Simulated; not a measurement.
# Si4Ge2Zn2, PBE: a self-consistent calculation at fixed positions

Program: an electronic-structure code (development build), plane waves with its own PAW datasets. The cell is a known structure type with other elements put in, at an estimated volume. It was generated, and needn't be a real material.

## Input

Lengths are in Å, energies in eV and positions fractional. Keys for the starting density, mixing and convergence are left out.

```yaml
crystal:
  lattice:
    - [0.0, 5.38054, 0.0]
    - [5.38054, 0.0, 0.0]
    - [2.69027, 2.69027, -5.29039]
  atoms:
    - { symbol: Si, position: [0.375, 0.389, 0.75] }
    - { symbol: Si, position: [0.611, 0.125, 0.25] }
    - { symbol: Si, position: [0.875, 0.861, 0.75] }
    - { symbol: Si, position: [0.139, 0.625, 0.25] }
    - { symbol: Ge, position: [0.5, 0.5, 0.0] }
    - { symbol: Ge, position: [0.25, 0.75, 0.5] }
    - { symbol: Zn, position: [0.0, 0.0, 0.0] }
    - { symbol: Zn, position: [0.75, 0.25, 0.5] }
kpoints:
  mp_grid: { grid: [4, 4, 4], shift: [0.0, 0.0, 0.5] }
magnetization:
  spin_polarized: false
scf:
  occupations: { method: cold, width: 0.0171 }
  lower_state_search: "off"
hamiltonian:
  pseudopotentials: { kind: paw }
  xc: pbe
basis:
  ecutwfc: 420
```

## Result

- Free energy: -17767.5131 eV per cell, -2220.9391 eV per atom (its zero depends on the PAW datasets)
- Energy extrapolated to zero smearing: -17767.5131 eV per cell
- Valence electrons: 68
- k-points at the start of the run: 11
- Spin: not polarised

Electrons near each atom are the smooth valence density's integral over a sphere (radii in Å: Si 1.40, Ge 1.40, Zn 1.40). The spheres may overlap, only waves up to 11 Å⁻¹ are summed, and the values aren't ionic charges.

| Atom | Electrons |
|---|---|
| Si 1 | 3.50 |
| Si 2 | 3.50 |
| Si 3 | 3.50 |
| Si 4 | 3.50 |
| Ge 5 | 13.56 |
| Ge 6 | 13.56 |
| Zn 7 | 11.64 |
| Zn 8 | 11.64 |

Long-wave Fourier components of the smooth valence density, as its integral over the cell times exp(-iG·r), in electrons:

| h k l | d, Å | Re | Im |
|---|---|---|---|
| 0 1 0 | 4.796 | -1.89 | 1.89 |
| 0 1 1 | 4.796 | -1.89 | -1.89 |
| 1 0 0 | 4.796 | -1.89 | -1.89 |
| 1 0 1 | 4.796 | -1.89 | 1.89 |
| 1 1 0 | 3.089 | 36.9 | 4.61 |
| 1 1 2 | 3.089 | 36.9 | -4.61 |
| 1 -1 1 | 3.089 | 36.9 | 4.61 |
| 1 -1 -1 | 3.089 | 36.9 | -4.61 |
| 0 1 2 | 2.950 | -1.16 | 1.16 |
| 0 1 -1 | 2.950 | -1.16 | -1.16 |
| 1 0 2 | 2.950 | -1.16 | -1.16 |
| 1 0 -1 | 2.950 | -1.16 | 1.16 |
| 0 2 1 | 2.690 | 30.9 | 0.00 |
| 2 0 1 | 2.690 | 30.9 | 0.00 |

This state isn't known to be the ground state.
